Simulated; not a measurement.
# Cu4Ni4, a composed functional: a self-consistent calculation at fixed positions

Program: an electronic-structure code (development build), plane waves with its own PAW datasets. The cell is a crystal's, with a point defect. It was generated, and needn't be a real material.

## Input

Lengths are in Å, energies in eV and positions fractional. Keys for the starting density, mixing and convergence are left out.

```yaml
crystal:
  lattice:
    - [3.299092, 0.019481, -3.461104]
    - [-0.054373, 3.704604, -0.073853]
    - [3.538712, -0.128226, 3.700724]
  atoms:
    - { symbol: Cu, position: [0.247477, 0.455929, 0.279643] }
    - { symbol: Ni, position: [0.705746, 0.525086, 0.771917] }
    - { symbol: Ni, position: [0.041453, 0.992044, 0.935944] }
    - { symbol: Ni, position: [0.475608, 0.985237, 0.455638] }
    - { symbol: Cu, position: [0.267293, 0.497401, 0.710779] }
    - { symbol: Cu, position: [0.750925, 0.514243, 0.242971] }
    - { symbol: Ni, position: [0.976721, 0.06425, 0.466735] }
    - { symbol: Cu, position: [0.487122, 0.944826, 0.01985] }
kpoints:
  mp_grid: { grid: [4, 5, 4], shift: [0.0, 0.5, 0.5] }
magnetization:
  spin_polarized: false
scf:
  occupations: { method: fermi_dirac }
  lower_state_search: "off"
hamiltonian:
  pseudopotentials: { kind: paw }
  xc: { exchange: rpbe, correlation: pbe }
basis:
  ecutwfc: 420
```

## Result

- Free energy: -49897.3984 eV per cell, -6237.1748 eV per atom (its zero depends on the PAW datasets)
- Energy extrapolated to zero smearing: -49897.2348 eV per cell
- Valence electrons: 148
- k-points at the start of the run: 40
- Spin: not polarised

Electrons near each atom are the smooth valence density's integral over a sphere (radii in Å: Cu 1.40, Ni 1.38). The spheres may overlap, only waves up to 11 Å⁻¹ are summed, and the values aren't ionic charges.

| Atom | Electrons |
|---|---|
| Cu 1 | 19.20 |
| Ni 2 | 17.94 |
| Ni 3 | 17.79 |
| Ni 4 | 18.04 |
| Cu 5 | 19.19 |
| Cu 6 | 18.93 |
| Ni 7 | 17.91 |
| Cu 8 | 19.18 |

Long-wave Fourier components of the smooth valence density, as its integral over the cell times exp(-iG·r), in electrons:

| h k l | d, Å | Re | Im |
|---|---|---|---|
| 0 0 1 | 5.110 | -3.88 | -4.93 |
| 1 0 0 | 4.776 | -7.29 | -7.07 |
| 0 1 0 | 3.701 | -3.27 | 0.82 |
| 1 0 -1 | 3.572 | -5.33 | 2.15 |
| 1 0 1 | 3.412 | -0.35 | 7.04 |
| 0 1 -1 | 3.070 | 9.50 | 12.8 |
| 1 1 0 | 2.934 | -2.58 | -15.1 |
| 0 1 1 | 2.930 | -0.43 | 8.74 |
| 1 -1 0 | 2.917 | 9.36 | 7.53 |
| 1 1 -1 | 2.622 | 2.14 | -25.1 |
| 0 0 2 | 2.555 | -6.03 | 18.1 |
| 1 -1 1 | 2.545 | 0.16 | -3.64 |
| 1 -1 -1 | 2.522 | -1.36 | -23.1 |
| 1 1 1 | 2.474 | -3.00 | 4.98 |

This state isn't known to be the ground state.
